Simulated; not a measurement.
# NiN2Br2, PBE0: a self-consistent calculation at fixed positions

Program: an electronic-structure code (development build), plane waves with its own PAW datasets. The cell is a known structure type with other elements put in, at an estimated volume. It was generated, and needn't be a real material.

## Input

Lengths are in Å, energies in eV and positions fractional. Keys for the starting density, mixing and convergence are left out.

```yaml
crystal:
  lattice:
    - [-3.97724823, 0.0, 0.0]
    - [0.0, -4.16318029, 4.10755047]
    - [0.0, 4.16318029, 4.10755047]
  atoms:
    - { symbol: Ni, position: [0.0, 0.0, 0.0], spin: 2.0 }
    - { symbol: "N", position: [0.0, 0.75, 0.25], spin: 0.0 }
    - { symbol: "N", position: [0.0, 0.25, 0.75], spin: 0.0 }
    - { symbol: Br, position: [0.5, 0.226, 0.226], spin: 0.0 }
    - { symbol: Br, position: [0.5, 0.774, 0.774], spin: 0.0 }
kpoints:
  mp_grid: { grid: [5, 3, 3], shift: [0, 0, 0] }
magnetization:
  spin_polarized: true
scf:
  occupations: { method: fermi_dirac, width: 0.0963 }
hamiltonian:
  pseudopotentials: { kind: paw }
  xc: pbe0
basis:
  ecutwfc: 420
```

## Result

- Free energy: -12168.0600 eV per cell, -2433.6120 eV per atom (its zero depends on the PAW datasets)
- Energy extrapolated to zero smearing: -12168.0600 eV per cell
- Valence electrons: 42
- k-points at the start of the run: 12
- Spin: collinear
- Total spin moment of the cell: about -4.0 μB

Electrons near each atom are the smooth valence density's integral over a sphere (radii in Å: Ni 1.38, N 1.02, Br 1.40). The spheres may overlap, only waves up to 11 Å⁻¹ are summed, and the values aren't ionic charges. The spin moments are the program's own, from other spheres that don't overlap.

| Atom | Electrons | Spin moment, μB |
|---|---|---|
| Ni 1 | 17.05 | 1.45 |
| N 2 | 4.11 | -2.11 |
| N 3 | 4.11 | -2.11 |
| Br 4 | 6.00 | -0.05 |
| Br 5 | 6.00 | -0.05 |

Long-wave Fourier components of the smooth valence density, as its integral over the cell times exp(-iG·r), in electrons:

| h k l | d, Å | Re | Im |
|---|---|---|---|
| 0 0 1 | 5.848 | 18.0 | 0.00 |
| 0 1 0 | 5.848 | 18.0 | 0.00 |
| 0 1 -1 | 4.163 | 16.1 | 0.00 |
| 0 1 1 | 4.108 | 14.3 | 0.00 |
| 1 0 0 | 3.977 | 13.9 | 0.00 |
| 1 0 1 | 3.289 | 12.9 | 0.00 |
| 1 0 -1 | 3.289 | 12.9 | 0.00 |
| 1 1 0 | 3.289 | 12.9 | 0.00 |
| 1 -1 0 | 3.289 | 12.9 | 0.00 |
| 0 0 2 | 2.924 | 2.04 | 0.00 |
| 0 2 0 | 2.924 | 2.04 | 0.00 |
| 1 1 -1 | 2.876 | 1.90 | 0.00 |
| 1 -1 1 | 2.876 | 1.90 | 0.00 |
| 1 1 1 | 2.857 | 24.0 | 0.00 |

This state isn't known to be the ground state.
